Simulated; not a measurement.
# S4TiZr, r2SCAN: a self-consistent calculation at fixed positions

Program: an electronic-structure code (development build), plane waves with its own PAW datasets. The cell is a known structure type with other elements put in, then strained and with its atoms displaced. It was generated, and needn't be a real material.

## Input

Lengths are in Å, energies in eV and positions fractional. Keys for the starting density, mixing and convergence are left out.

```yaml
crystal:
  lattice:
    - [5.936734, 0.019768, -0.09977]
    - [0.01189, 3.641801, 0.117955]
    - [-0.101406, 0.199325, 6.015864]
  atoms:
    - { symbol: S, position: [0.298544, 0.071715, 0.28222] }
    - { symbol: S, position: [0.80233, 0.979927, 0.700356] }
    - { symbol: Ti, position: [0.025796, 0.042017, 0.9659] }
    - { symbol: S, position: [0.270191, 0.432936, 0.873728] }
    - { symbol: S, position: [0.753215, 0.4837, 0.159958] }
    - { symbol: Zr, position: [0.993881, 0.470738, 0.510674] }
kpoints:
  mp_grid: { grid: [3, 5, 3], shift: [0.5, 0.5, 0.0] }
magnetization:
  spin_polarized: false
scf:
  occupations: { method: cold, width: 0.154 }
  lower_state_search: "off"
hamiltonian:
  pseudopotentials: { kind: paw }
  xc: r2scan
basis:
  ecutwfc: 500
```

## Result

- Free energy: -10329.5101 eV per cell, -1721.5850 eV per atom (its zero depends on the PAW datasets)
- Energy extrapolated to zero smearing: -10329.5101 eV per cell
- Valence electrons: 48
- k-points at the start of the run: 23
- Spin: not polarised

Electrons near each atom are the smooth valence density's integral over a sphere (radii in Å: S 1.32, Ti 1.40, Zr 1.40). The spheres may overlap, only waves up to 11 Å⁻¹ are summed, and the values aren't ionic charges.

| Atom | Electrons |
|---|---|
| S 1 | 5.22 |
| S 2 | 5.73 |
| Ti 3 | 11.43 |
| S 4 | 5.48 |
| S 5 | 5.28 |
| Zr 6 | 9.99 |

Long-wave Fourier components of the smooth valence density, as its integral over the cell times exp(-iG·r), in electrons:

| h k l | d, Å | Re | Im |
|---|---|---|---|
| 0 0 1 | 6.004 | 3.98 | 1.93 |
| 1 0 0 | 5.934 | 19.2 | -1.31 |
| 1 0 -1 | 4.294 | 1.09 | -7.17 |
| 1 0 1 | 4.151 | -0.46 | 1.71 |
| 0 1 0 | 3.636 | 1.00 | -6.37 |
| 0 1 1 | 3.205 | 7.99 | 0.29 |
| 1 1 0 | 3.112 | -1.11 | -3.99 |
| 1 -1 0 | 3.089 | 4.12 | 1.16 |
| 0 1 -1 | 3.023 | 8.54 | -3.40 |
| 0 0 2 | 3.002 | 6.48 | 2.03 |
| 2 0 0 | 2.967 | 3.40 | 1.98 |
| 1 -1 -1 | 2.833 | 20.4 | -3.07 |
| 1 1 1 | 2.807 | 4.28 | 0.70 |
| 1 1 -1 | 2.720 | 16.9 | -3.87 |

This state isn't known to be the ground state.
